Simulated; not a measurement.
# Au3Al3La3, a composed functional: a self-consistent calculation at fixed positions

Program: an electronic-structure code (development build), plane waves with its own PAW datasets. The cell is a known structure type with other elements put in, at an estimated volume. It was generated, and needn't be a real material.

## Input

Lengths are in Å, energies in eV and positions fractional. Keys for the starting density, mixing and convergence are left out.

```yaml
crystal:
  lattice:
    - [7.302682, 0.0, 0.0]
    - [-3.651341, 6.32431, 0.0]
    - [0.0, 0.0, 4.078047]
  atoms:
    - { symbol: Au, position: [0.0, 0.0, 0.5] }
    - { symbol: Al, position: [0.245, 0.0, 0.0] }
    - { symbol: Al, position: [0.755, 0.755, 0.0] }
    - { symbol: Al, position: [0.0, 0.245, 0.0] }
    - { symbol: Au, position: [0.3333, 0.6667, 0.0] }
    - { symbol: Au, position: [0.6667, 0.3333, 0.0] }
    - { symbol: La, position: [0.585, 0.0, 0.5] }
    - { symbol: La, position: [0.415, 0.415, 0.5] }
    - { symbol: La, position: [0.0, 0.585, 0.5] }
kpoints:
  mp_grid: { grid: [2, 2, 3], shift: [0, 0, 0] }
magnetization:
  spin_polarized: false
scf:
  occupations: { method: fermi_dirac }
hamiltonian:
  pseudopotentials: { kind: paw }
  xc: { exchange: pbe, correlation: pbe, exx: { coeff: 0.228 } }
basis:
  ecutwfc: 420
```

## Result

The hybrid ran on the mesh above. Its free energy and density were then corrected to a 3×3×5 mesh, by adding the change that a PBE run showed between the two meshes.

- Free energy: -59827.5159 eV per cell, -6647.5018 eV per atom (its zero depends on the PAW datasets)
- Valence electrons: 99
- k-points at the start of the run: 6
- Spin: not polarised

Electrons near each atom are the smooth valence density's integral over a sphere (radii in Å: Au 1.40, Al 1.40, La 1.40). The spheres may overlap, only waves up to 11 Å⁻¹ are summed, and the values aren't ionic charges.

| Atom | Electrons |
|---|---|
| Au 1 | 18.10 |
| Al 2 | 2.13 |
| Al 3 | 2.13 |
| Al 4 | 2.13 |
| Au 5 | 18.12 |
| Au 6 | 18.12 |
| La 7 | 8.31 |
| La 8 | 8.31 |
| La 9 | 8.31 |

Long-wave Fourier components of the smooth valence density, as the integral over the cell of the density times exp(-iG·r), in electrons:

| h k l | d, Å | Re | Im |
|---|---|---|---|
| 1 0 0 | 6.324 | -3.86 | 0.00 |
| 0 1 0 | 6.324 | -3.86 | 0.00 |
| 1 -1 0 | 6.324 | -3.88 | 0.00 |
| 0 0 1 | 4.078 | 0.11 | 0.00 |
| 1 1 0 | 3.651 | 33.2 | 8.23 |
| 2 -1 0 | 3.651 | 33.2 | -8.23 |
| 1 -2 0 | 3.651 | 33.2 | 8.23 |
| 1 0 1 | 3.427 | -21.7 | 0.00 |
| 1 0 -1 | 3.427 | -21.7 | 0.00 |
| 0 1 1 | 3.427 | -21.7 | 0.00 |
| 0 1 -1 | 3.427 | -21.7 | 0.00 |
| 1 -1 1 | 3.427 | -21.8 | 0.00 |
| 1 -1 -1 | 3.427 | -21.8 | 0.00 |
| 2 0 0 | 3.162 | 7.83 | 0.00 |

This state isn't known to be the ground state.
